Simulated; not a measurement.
# O6EuNb2, r2SCAN: a self-consistent calculation at fixed positions

Program: an electronic-structure code (development build), plane waves with its own PAW datasets. The cell is a known structure type with other elements put in, at an estimated volume. It was generated, and needn't be a real material.

## Input

Lengths are in Å, energies in eV and positions fractional. Keys for the starting density, mixing and convergence are left out.

```yaml
crystal:
  lattice:
    - [3.844547, 0.0, 0.0]
    - [0.0, 3.844547, 0.0]
    - [0.0, 0.0, 7.730544]
  atoms:
    - { symbol: O, position: [0.0, 0.5, 0.221] }
    - { symbol: O, position: [0.0, 0.5, 0.779] }
    - { symbol: O, position: [0.5, 0.5, 0.5] }
    - { symbol: O, position: [0.5, 0.5, 0.0] }
    - { symbol: Eu, position: [0.0, 0.0, 0.0] }
    - { symbol: O, position: [0.5, 0.0, 0.224] }
    - { symbol: O, position: [0.5, 0.0, 0.776] }
    - { symbol: Nb, position: [0.5, 0.5, 0.2595] }
    - { symbol: Nb, position: [0.5, 0.5, 0.7405] }
kpoints:
  mp_grid: { grid: [5, 5, 3], shift: [0.5, 0.5, 0.5] }
magnetization:
  spin_polarized: false
scf:
  occupations: { method: fermi_dirac }
  lower_state_search: standard
hamiltonian:
  pseudopotentials: { kind: paw }
  xc: r2scan
basis:
  ecutwfc: 500
```

## Result

- Free energy: -21323.7900 eV per cell, -2369.3100 eV per atom (its zero depends on the PAW datasets)
- Energy extrapolated to zero smearing: -21323.7207 eV per cell
- Valence electrons: 79
- k-points at the start of the run: 38 (the crystal's symmetry wasn't imposed)
- Spin: not polarised

Electrons near each atom are the smooth valence density's integral over a sphere (radii in Å: O 0.95, Eu 1.40, Nb 1.40). The spheres may overlap, only waves up to 11 Å⁻¹ are summed, and the values aren't ionic charges.

| Atom | Electrons |
|---|---|
| O 1 | 5.88 |
| O 2 | 5.88 |
| O 3 | 5.89 |
| O 4 | 5.87 |
| Eu 5 | 14.71 |
| O 6 | 5.88 |
| O 7 | 5.88 |
| Nb 8 | 12.45 |
| Nb 9 | 12.45 |

Long-wave Fourier components of the smooth valence density, as its integral over the cell times exp(-iG·r), in electrons:

| h k l | d, Å | Re | Im |
|---|---|---|---|
| 0 0 1 | 7.731 | 17.8 | 0.00 |
| 0 0 2 | 3.865 | -13.9 | 0.00 |
| 0 1 0 | 3.845 | -15.1 | 0.00 |
| 1 0 0 | 3.845 | -15.1 | 0.00 |
| 0 1 1 | 3.442 | 11.4 | 0.00 |
| 0 1 -1 | 3.442 | 11.4 | 0.00 |
| 1 0 1 | 3.442 | 11.8 | 0.00 |
| 1 0 -1 | 3.442 | 11.8 | 0.00 |
| 0 1 2 | 2.726 | 12.0 | 0.00 |
| 0 1 -2 | 2.726 | 12.0 | 0.00 |
| 1 0 2 | 2.726 | 12.2 | 0.00 |
| 1 0 -2 | 2.726 | 12.2 | 0.00 |
| 1 1 0 | 2.719 | 12.1 | 0.00 |
| 1 -1 0 | 2.719 | 12.1 | 0.00 |

This state isn't known to be the ground state.
